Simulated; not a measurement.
# Y4F4S4, BLYP: a self-consistent calculation at fixed positions

Program: an electronic-structure code (development build), plane waves with its own PAW datasets. The cell is a slab in vacuum. It was generated, and needn't be a real material.

## Input

Lengths are in Å, energies in eV and positions fractional. Keys for the starting density, mixing and convergence are left out.

```yaml
crystal:
  lattice:
    - [6.917864, 0.0, 0.0]
    - [-0.092375, -16.577285, 0.0]
    - [0.0, 0.0, 14.869784]
  atoms:
    - { symbol: "Y", position: [0.26963, 0.99988, 0.076562] }
    - { symbol: "Y", position: [0.243012, 0.503805, 0.059984] }
    - { symbol: F, position: [0.250419, 0.249814, 0.066219] }
    - { symbol: F, position: [0.245752, 0.750009, 0.078125] }
    - { symbol: "Y", position: [0.576849, 0.246911, 0.079021] }
    - { symbol: "Y", position: [0.926178, 0.74455, 0.061704] }
    - { symbol: F, position: [0.57714, 0.74445, 0.079177] }
    - { symbol: F, position: [0.899565, 0.249992, 0.075243] }
    - { symbol: S, position: [0.587928, 0.08477, 0.065037] }
    - { symbol: S, position: [0.92935, 0.581322, 0.074876] }
    - { symbol: S, position: [0.597765, 0.42187, 0.061431] }
    - { symbol: S, position: [0.911096, 0.913865, 0.063861] }
kpoints:
  mp_grid: { grid: [3, 1, 1], shift: [0.0, 0.0, 0.0] }
magnetization:
  spin_polarized: false
scf:
  occupations: { method: fermi_dirac }
  lower_state_search: "off"
hamiltonian:
  pseudopotentials: { kind: paw }
  xc: blyp
basis:
  ecutwfc: 420
```

## Result

- Free energy: -22324.3197 eV per cell, -1860.3600 eV per atom (its zero depends on the PAW datasets)
- Energy extrapolated to zero smearing: -22324.2919 eV per cell
- Valence electrons: 96
- k-points at the start of the run: 2
- Spin: not polarised

Electrons near each atom are the smooth valence density's integral over a sphere (radii in Å: Y 1.40, F 0.96, S 1.32). The spheres may overlap, only waves up to 11 Å⁻¹ are summed, and the values aren't ionic charges.

| Atom | Electrons |
|---|---|
| Y 1 | 8.59 |
| Y 2 | 8.64 |
| F 3 | 6.63 |
| F 4 | 6.63 |
| Y 5 | 8.68 |
| Y 6 | 8.65 |
| F 7 | 6.61 |
| F 8 | 6.63 |
| S 9 | 5.26 |
| S 10 | 5.29 |
| S 11 | 5.16 |
| S 12 | 5.17 |

Long-wave Fourier components of the smooth valence density, as its integral over the cell times exp(-iG·r), in electrons:

| h k l | d, Å | Re | Im |
|---|---|---|---|
| 0 1 0 | 16.577 | -0.61 | 0.40 |
| 0 0 1 | 14.870 | 84.4 | -39.8 |
| 0 1 1 | 11.069 | -0.72 | -0.04 |
| 0 1 -1 | 11.069 | -0.95 | 0.76 |
| 0 2 0 | 8.289 | -16.7 | -1.89 |
| 0 0 2 | 7.435 | 54.6 | -66.4 |
| 0 2 1 | 7.240 | -15.9 | 6.88 |
| 0 2 -1 | 7.240 | -13.5 | -9.89 |
| 1 0 0 | 6.918 | -0.56 | -4.50 |
| 0 1 2 | 6.784 | -1.18 | -0.22 |
| 0 1 -2 | 6.784 | -1.56 | 0.71 |
| 1 -1 0 | 6.397 | -3.34 | -12.7 |
| 1 1 0 | 6.372 | -0.40 | 12.7 |
| 1 0 1 | 6.272 | -2.12 | -3.39 |

This state isn't known to be the ground state.
